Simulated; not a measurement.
# SrCo2As2, r2SCAN: a self-consistent calculation at fixed positions

Program: an electronic-structure code (development build), plane waves with its own PAW datasets. The cell is a known structure type with other elements put in, then strained and with its atoms displaced. It was generated, and needn't be a real material.

## Input

Lengths are in Å, energies in eV and positions fractional. Keys for the starting density, mixing and convergence are left out.

```yaml
crystal:
  lattice:
    - [0.001803, 3.886687, -0.002351]
    - [3.886538, 0.001803, -0.001292]
    - [1.946205, 1.947949, -6.128662]
  atoms:
    - { symbol: Sr, position: [0.948484, 0.018152, 0.034163] }
    - { symbol: Co, position: [0.193401, 0.689758, 0.488859] }
    - { symbol: Co, position: [0.835472, 0.286493, 0.461197] }
    - { symbol: As, position: [0.368963, 0.336408, 0.265403] }
    - { symbol: As, position: [0.615553, 0.655446, 0.713917] }
kpoints:
  mp_grid: { grid: [5, 5, 3], shift: [0.5, 0.5, 0.5] }
magnetization:
  spin_polarized: false
scf:
  occupations: { method: fermi_dirac }
  lower_state_search: "off"
hamiltonian:
  pseudopotentials: { kind: paw }
  xc: r2scan
basis:
  ecutwfc: 500
```

## Result

- Free energy: -23548.7635 eV per cell, -4709.7527 eV per atom (its zero depends on the PAW datasets)
- Energy extrapolated to zero smearing: -23548.6806 eV per cell
- Valence electrons: 74
- k-points at the start of the run: 38
- Spin: not polarised

Electrons near each atom are the smooth valence density's integral over a sphere (radii in Å: Sr 1.40, Co 1.39, As 1.40). The spheres may overlap, only waves up to 11 Å⁻¹ are summed, and the values aren't ionic charges.

| Atom | Electrons |
|---|---|
| Sr 1 | 8.09 |
| Co 2 | 17.06 |
| Co 3 | 17.18 |
| As 4 | 14.67 |
| As 5 | 14.25 |

Long-wave Fourier components of the smooth valence density, as its integral over the cell times exp(-iG·r), in electrons:

| h k l | d, Å | Re | Im |
|---|---|---|---|
| 0 0 1 | 6.127 | -27.5 | -6.88 |
| 1 0 1 | 3.706 | -17.1 | -1.49 |
| 0 1 1 | 3.705 | -5.67 | -2.03 |
| 0 1 0 | 3.704 | -14.9 | -1.64 |
| 1 0 0 | 3.704 | 1.15 | -0.05 |
| 0 0 2 | 3.063 | 8.81 | 3.28 |
| 1 0 2 | 2.817 | 27.7 | 4.12 |
| 0 1 2 | 2.817 | 15.5 | -1.10 |
| 0 1 -1 | 2.815 | 31.2 | -1.07 |
| 1 0 -1 | 2.814 | 6.97 | 5.01 |
| 1 1 1 | 2.749 | 4.18 | -0.04 |
| 1 -1 0 | 2.747 | -1.29 | 6.10 |
| 1 1 2 | 2.510 | 19.8 | 4.40 |
| 1 1 0 | 2.507 | 16.6 | 0.21 |

This state isn't known to be the ground state.
